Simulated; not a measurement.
# NdO2Ni, PBEsol: a self-consistent calculation at fixed positions

Program: an electronic-structure code (development build), plane waves with its own PAW datasets. The cell matches entry 1533724 of the Crystallography Open Database, at 0.978 times its volume per atom.

## Input

Lengths are in Å, energies in eV and positions fractional. Keys for the starting density, mixing and convergence are left out.

```yaml
crystal:
  lattice:
    - [3.89121037, 0.0, 0.0]
    - [0.0, 3.89121037, 0.0]
    - [0.0, 0.0, 3.25623883]
  atoms:
    - { symbol: Nd, position: [0.5, 0.5, 0.5], spin: 3, spin_axis: [0.1068, 0.57475, -0.81133] }
    - { symbol: O, position: [0.5, 0.0, 0.0] }
    - { symbol: O, position: [0.0, 0.5, 0.0] }
    - { symbol: Ni, position: [0.0, 0.0, 0.0], spin: 2, spin_axis: [-0.46361, -0.27857, 0.84111] }
kpoints:
  mp_grid: { grid: [5, 5, 6], shift: [0.0, 0.0, 0.0] }
magnetization:
  noncollinear: true
  spin_orbit: false
scf:
  occupations: { method: fermi_dirac, width: 0.0204 }
hamiltonian:
  pseudopotentials: { kind: paw }
  xc: pbesol
basis:
  ecutwfc: 420
```

## Result

- Free energy: -14165.7473 eV per cell, -3541.4368 eV per atom (its zero depends on the PAW datasets)
- Energy extrapolated to zero smearing: -14165.7392 eV per cell
- Valence electrons: 44
- k-points at the start of the run: 24
- Spin: spinor wavefunctions
- Total spin moment of the cell: about (0.3, 1.7, -2.4) μB

Electrons near each atom are the smooth valence density's integral over a sphere (radii in Å: Nd 1.40, O 0.95, Ni 1.38). The spheres may overlap, only waves up to 11 Å⁻¹ are summed, and the values aren't ionic charges. The spin moments are the program's own, under a smooth weight round each atom that overlaps its neighbours', so an atom can show some of a neighbour's spin and they needn't add up to the total.

| Atom | Electrons | Spin moment (x, y, z), μB |
|---|---|---|
| Nd 1 | 11.63 | 0.31, 1.70, -2.39 |
| O 2 | 5.69 | 0.00, -0.02, 0.02 |
| O 3 | 5.69 | 0.00, -0.02, 0.02 |
| Ni 4 | 18.18 | -0.03, -0.14, 0.20 |

Long-wave Fourier components of the smooth valence density, as its integral over the cell times exp(-iG·r), in electrons:

| h k l | d, Å | Re | Im |
|---|---|---|---|
| 0 1 0 | 3.891 | 6.42 | 0.00 |
| 1 0 0 | 3.891 | 6.42 | 0.00 |
| 0 0 1 | 3.256 | 16.1 | 0.00 |
| 1 1 0 | 2.752 | 10.5 | 0.00 |
| 1 -1 0 | 2.752 | 10.5 | 0.00 |
| 0 1 1 | 2.497 | 17.3 | 0.00 |
| 0 1 -1 | 2.497 | 17.3 | 0.00 |
| 1 0 1 | 2.497 | 17.3 | 0.00 |
| 1 0 -1 | 2.497 | 17.3 | 0.00 |
| 1 1 1 | 2.102 | 0.91 | 0.00 |
| 1 1 -1 | 2.102 | 0.91 | 0.00 |
| 1 -1 1 | 2.102 | 0.91 | 0.00 |
| 1 -1 -1 | 2.102 | 0.91 | 0.00 |
| 0 2 0 | 1.946 | 19.0 | 0.00 |

A later search on this cell and these settings reached a state 7.3 meV per atom lower, so the state above isn't the ground state. An open f shell has many self-consistent states, and a run often ends in a higher one.
